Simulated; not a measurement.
# Gd2V2O8, a composed functional: a self-consistent calculation at fixed positions

Program: an electronic-structure code (development build), plane waves with its own PAW datasets. The cell is strained, with displaced atoms. It was generated, and needn't be a real material.

## Input

Lengths are in Å, energies in eV and positions fractional. Keys for the starting density, mixing and convergence are left out.

```yaml
crystal:
  lattice:
    - [-3.65269694, 3.68899642, 3.24549289]
    - [3.65182912, -3.65117164, 3.20164379]
    - [3.65498804, 3.65346275, -3.20262726]
  atoms:
    - { symbol: Gd, position: [0.00635125, 0.00815473, 0.00031295] }
    - { symbol: Gd, position: [0.75212728, 0.25126405, 0.50119136] }
    - { symbol: V, position: [0.49396768, 0.49613568, 0.98839599] }
    - { symbol: V, position: [0.24595671, 0.75232484, 0.50853286] }
    - { symbol: O, position: [0.51607106, 0.34427903, 0.15085975] }
    - { symbol: O, position: [0.11384348, 0.46106217, 0.34968953] }
    - { symbol: O, position: [0.20897128, 0.35438741, 0.83743027] }
    - { symbol: O, position: [0.11105268, 0.75908356, 0.65811505] }
    - { symbol: O, position: [0.24286923, 0.89238236, 0.3473906] }
    - { symbol: O, position: [0.65630718, 0.49935363, 0.85201693] }
    - { symbol: O, position: [0.54523053, 0.89447802, 0.65515203] }
    - { symbol: O, position: [0.65694031, 0.80588123, 0.16400421] }
kpoints:
  mp_grid: { grid: [4, 4, 4], shift: [0.5, 0.0, 0.0] }
magnetization:
  spin_polarized: false
scf:
  occupations: { method: fermi_dirac }
  lower_state_search: "off"
hamiltonian:
  pseudopotentials: { kind: paw }
  xc: { exchange: rpw86, correlation: lda }
basis:
  ecutwfc: 420
```

## Result

- Free energy: -29489.5529 eV per cell, -2457.4627 eV per atom (its zero depends on the PAW datasets)
- Energy extrapolated to zero smearing: -29489.2703 eV per cell
- Valence electrons: 110
- k-points at the start of the run: 32
- Spin: not polarised

Electrons near each atom are the smooth valence density's integral over a sphere (radii in Å: Gd 1.40, V 1.40, O 0.95). The spheres may overlap, only waves up to 11 Å⁻¹ are summed, and the values aren't ionic charges.

| Atom | Electrons |
|---|---|
| Gd 1 | 15.53 |
| Gd 2 | 15.53 |
| V 3 | 19.23 |
| V 4 | 20.16 |
| O 5 | 5.94 |
| O 6 | 6.16 |
| O 7 | 6.26 |
| O 8 | 6.32 |
| O 9 | 6.10 |
| O 10 | 6.12 |
| O 11 | 6.08 |
| O 12 | 5.98 |

Long-wave Fourier components of the smooth valence density, as its integral over the cell times exp(-iG·r), in electrons:

| h k l | d, Å | Re | Im |
|---|---|---|---|
| 0 0 1 | 5.181 | -0.31 | 1.47 |
| 1 -1 0 | 5.178 | -0.67 | -0.59 |
| 1 0 0 | 4.873 | -3.01 | -4.20 |
| 1 0 -1 | 4.835 | -4.76 | 4.00 |
| 0 1 0 | 4.833 | -2.95 | 2.87 |
| 0 1 -1 | 4.816 | -2.75 | -3.44 |
| 1 -1 1 | 3.671 | 55.4 | -0.34 |
| 1 -1 -1 | 3.653 | 55.6 | -0.81 |
| 1 1 -1 | 3.223 | -0.96 | -1.22 |
| 1 0 1 | 2.937 | -4.59 | 5.03 |
| 2 -1 0 | 2.936 | -5.07 | 5.59 |
| 0 1 1 | 2.923 | -5.55 | -7.44 |
| 2 -1 -1 | 2.923 | -5.22 | -5.35 |
| 0 1 -2 | 2.912 | -5.56 | 5.76 |

A later search on this cell and these settings reached a state 1.8 meV per atom lower, so the state above isn't the ground state.
